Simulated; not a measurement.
# SnMnPd2, r2SCANh: a self-consistent calculation at fixed positions

Program: an electronic-structure code (development build), plane waves with its own PAW datasets. The cell matches entry 1539374 of the Crystallography Open Database, at 0.992 times its volume per atom.

## Input

Lengths are in Å, energies in eV and positions fractional. Keys for the starting density, mixing and convergence are left out.

```yaml
crystal:
  lattice:
    - [0.0, 3.182754, 3.182754]
    - [3.182754, 0.0, 3.182754]
    - [3.182754, 3.182754, 0.0]
  atoms:
    - { symbol: Sn, position: [0.5, 0.5, 0.5] }
    - { symbol: Mn, position: [0.0, 0.0, 0.0] }
    - { symbol: Pd, position: [0.25, 0.25, 0.25] }
    - { symbol: Pd, position: [0.75, 0.75, 0.75] }
kpoints:
  mp_grid: { grid: [3, 3, 3], shift: [0, 0, 0] }
magnetization:
  spin_polarized: false
scf:
  occupations: { method: fermi_dirac }
hamiltonian:
  pseudopotentials: { kind: paw }
  xc: r2scanh
basis:
  ecutwfc: 500
```

## Result

The hybrid ran on the mesh above. Its free energy and density were then corrected to a 5×5×5 mesh, by adding the change that an r2SCAN run showed between the two meshes.

- Free energy: -23910.7418 eV per cell, -5977.6855 eV per atom (its zero depends on the PAW datasets)
- Valence electrons: 65
- k-points at the start of the run: 4
- Spin: not polarised

Electrons near each atom are the smooth valence density's integral over a sphere (radii in Å: Sn 1.40, Mn 1.40, Pd 1.40). The spheres may overlap, only waves up to 11 Å⁻¹ are summed, and the values aren't ionic charges.

| Atom | Electrons |
|---|---|
| Sn 1 | 12.36 |
| Mn 2 | 14.25 |
| Pd 3 | 17.43 |
| Pd 4 | 17.43 |

Long-wave Fourier components of the smooth valence density, as its integral over the cell times exp(-iG·r), in electrons:

| h k l | d, Å | Re | Im |
|---|---|---|---|
| 0 0 1 | 3.675 | 2.10 | 0.00 |
| 0 1 0 | 3.675 | 2.10 | 0.00 |
| 1 0 0 | 3.675 | 2.10 | 0.00 |
| 1 1 1 | 3.675 | 2.10 | 0.00 |
| 0 1 1 | 3.183 | -5.14 | 0.00 |
| 1 0 1 | 3.183 | -5.14 | 0.00 |
| 1 1 0 | 3.183 | -5.14 | 0.00 |
| 0 1 -1 | 2.251 | 31.9 | 0.00 |
| 1 0 -1 | 2.251 | 31.9 | 0.00 |
| 1 1 2 | 2.251 | 31.9 | 0.00 |
| 1 2 1 | 2.251 | 31.9 | 0.00 |
| 1 -1 0 | 2.251 | 31.9 | 0.00 |
| 2 1 1 | 2.251 | 31.9 | 0.00 |
| 0 1 2 | 1.919 | 2.27 | 0.00 |

This state isn't known to be the ground state.
